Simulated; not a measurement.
# Ge8Ho4Pt4, PBE: a self-consistent calculation at fixed positions

Program: an electronic-structure code (development build), plane waves with its own PAW datasets. The cell is a slab in vacuum. It was generated, and needn't be a real material.

## Input

Lengths are in Å, energies in eV and positions fractional. Keys for the starting density, mixing and convergence are left out.

```yaml
crystal:
  lattice:
    - [9.812753, 0.0, 0.0]
    - [-4.106645, 8.019122, 0.0]
    - [0.0, 0.0, 13.445859]
  atoms:
    - { symbol: Ge, position: [0.666392, 0.65274, 0.186563] }
    - { symbol: Ge, position: [0.441699, 0.050961, 0.059876] }
    - { symbol: Ge, position: [0.408575, 0.359293, 0.046195] }
    - { symbol: Ge, position: [0.656728, 0.991963, 0.191868] }
    - { symbol: Ge, position: [0.273564, 0.10932, 0.249458] }
    - { symbol: Ge, position: [0.960735, 0.952985, 0.296778] }
    - { symbol: Ho, position: [0.43481, 0.734895, 0.055305] }
    - { symbol: Ho, position: [0.667063, 0.343089, 0.186433] }
    - { symbol: Ho, position: [0.049848, 0.277742, 0.142351] }
    - { symbol: Ho, position: [0.039671, 0.777862, 0.127164] }
    - { symbol: Pt, position: [0.404089, 0.449883, 0.237628] }
    - { symbol: Pt, position: [0.695582, 0.074668, 0.004418] }
    - { symbol: Pt, position: [0.706697, 0.603518, 0.02101] }
    - { symbol: Pt, position: [0.405641, 0.94824, 0.239744] }
    - { symbol: Ge, position: [0.2231, 0.596136, 0.241756] }
    - { symbol: Ge, position: [0.851478, 0.424087, 0.003164] }
kpoints:
  mp_grid: { grid: [2, 3, 1], shift: [0.0, 0.5, 0.0] }
magnetization:
  spin_polarized: false
scf:
  occupations: { method: fermi_dirac }
  lower_state_search: "off"
hamiltonian:
  pseudopotentials: { kind: paw }
  xc: pbe
basis:
  ecutwfc: 420
```

## Result

- Free energy: -129718.4383 eV per cell, -8107.4024 eV per atom (its zero depends on the PAW datasets)
- Energy extrapolated to zero smearing: -129716.9127 eV per cell
- Valence electrons: 268
- k-points at the start of the run: 4
- Spin: not polarised

Electrons near each atom are the smooth valence density's integral over a sphere (radii in Å: Ge 1.40, Ho 1.40, Pt 1.40). The spheres may overlap, only waves up to 11 Å⁻¹ are summed, and the values aren't ionic charges.

| Atom | Electrons |
|---|---|
| Ge 1 | 13.06 |
| Ge 2 | 12.91 |
| Ge 3 | 12.63 |
| Ge 4 | 12.91 |
| Ge 5 | 12.86 |
| Ge 6 | 12.51 |
| Ho 7 | 18.92 |
| Ho 8 | 18.94 |
| Ho 9 | 18.79 |
| Ho 10 | 18.82 |
| Pt 11 | 16.90 |
| Pt 12 | 16.85 |
| Pt 13 | 16.94 |
| Pt 14 | 17.04 |
| Ge 15 | 12.72 |
| Ge 16 | 12.69 |

Long-wave Fourier components of the smooth valence density, as its integral over the cell times exp(-iG·r), in electrons:

| h k l | d, Å | Re | Im |
|---|---|---|---|
| 0 0 1 | 13.446 | 138 | -169 |
| 1 0 0 | 8.734 | -44.8 | 9.81 |
| 0 1 0 | 8.019 | -1.03 | -0.09 |
| 1 -1 0 | 7.995 | -4.70 | -7.72 |
| 1 0 1 | 7.324 | -47.4 | 51.5 |
| 1 0 -1 | 7.324 | -13.4 | 5.33 |
| 0 1 1 | 6.887 | -13.6 | -6.96 |
| 0 1 -1 | 6.887 | -15.0 | 5.99 |
| 1 -1 1 | 6.872 | -23.7 | -10.3 |
| 1 -1 -1 | 6.872 | -11.3 | 5.23 |
| 0 0 2 | 6.723 | -25.4 | -101 |
| 1 0 2 | 5.327 | -0.91 | 54.9 |
| 1 0 -2 | 5.327 | -9.31 | 21.9 |
| 0 1 2 | 5.152 | -12.7 | 14.9 |

This state isn't known to be the ground state.
